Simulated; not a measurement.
# B2Er2Al, PBE: a self-consistent calculation at fixed positions

Program: an electronic-structure code (development build), plane waves with its own PAW datasets. The cell is disordered. It was generated, and needn't be a real material.

## Input

Lengths are in Å, energies in eV and positions fractional. Keys for the starting density, mixing and convergence are left out.

```yaml
crystal:
  lattice:
    - [4.486841, -0.229667, -0.549203]
    - [-0.068439, 4.414991, 0.671739]
    - [-1.03699, -0.222741, 4.604435]
  atoms:
    - { symbol: B, position: [0.536957, 0.895764, 0.038575] }
    - { symbol: B, position: [0.251925, 0.270098, 0.61102] }
    - { symbol: Er, position: [0.122708, 0.843328, 0.294668] }
    - { symbol: Er, position: [0.743053, 0.583317, 0.706371] }
    - { symbol: Al, position: [0.317566, 0.377969, 0.055527] }
kpoints:
  mp_grid: { grid: [4, 4, 4], shift: [0.5, 0.0, 0.5] }
magnetization:
  spin_polarized: false
scf:
  occupations: { method: fermi_dirac }
  lower_state_search: "off"
hamiltonian:
  pseudopotentials: { kind: paw }
  xc: pbe
basis:
  ecutwfc: 420
```

## Result

- Free energy: -25018.7964 eV per cell, -5003.7593 eV per atom (its zero depends on the PAW datasets)
- Energy extrapolated to zero smearing: -25018.3220 eV per cell
- Valence electrons: 53
- k-points at the start of the run: 32
- Spin: not polarised

Electrons near each atom are the smooth valence density's integral over a sphere (radii in Å: B 1.15, Er 1.40, Al 1.40). The spheres may overlap, only waves up to 11 Å⁻¹ are summed, and the values aren't ionic charges.

| Atom | Electrons |
|---|---|
| B 1 | 2.49 |
| B 2 | 2.57 |
| Er 3 | 20.29 |
| Er 4 | 20.17 |
| Al 5 | 2.35 |

Long-wave Fourier components of the smooth valence density, as its integral over the cell times exp(-iG·r), in electrons:

| h k l | d, Å | Re | Im |
|---|---|---|---|
| 0 0 1 | 4.440 | -7.87 | 0.38 |
| 0 1 0 | 4.436 | -5.12 | 21.8 |
| 1 0 0 | 4.261 | 9.16 | 2.39 |
| 1 0 -1 | 3.749 | 20.8 | 11.2 |
| 0 1 1 | 3.272 | 8.11 | -25.1 |
| 1 -1 0 | 3.157 | 6.41 | -25.7 |
| 1 -1 -1 | 3.039 | -1.13 | -2.69 |
| 0 1 -1 | 3.019 | -3.66 | 16.6 |
| 1 1 0 | 2.996 | 4.70 | -9.68 |
| 1 1 -1 | 2.715 | -16.4 | 21.3 |
| 1 0 1 | 2.669 | -24.7 | -9.67 |
| 1 1 1 | 2.303 | 10.4 | -14.8 |
| 1 0 -2 | 2.302 | -17.3 | -8.26 |
| 1 -1 1 | 2.271 | -3.51 | 15.2 |

This state isn't known to be the ground state.
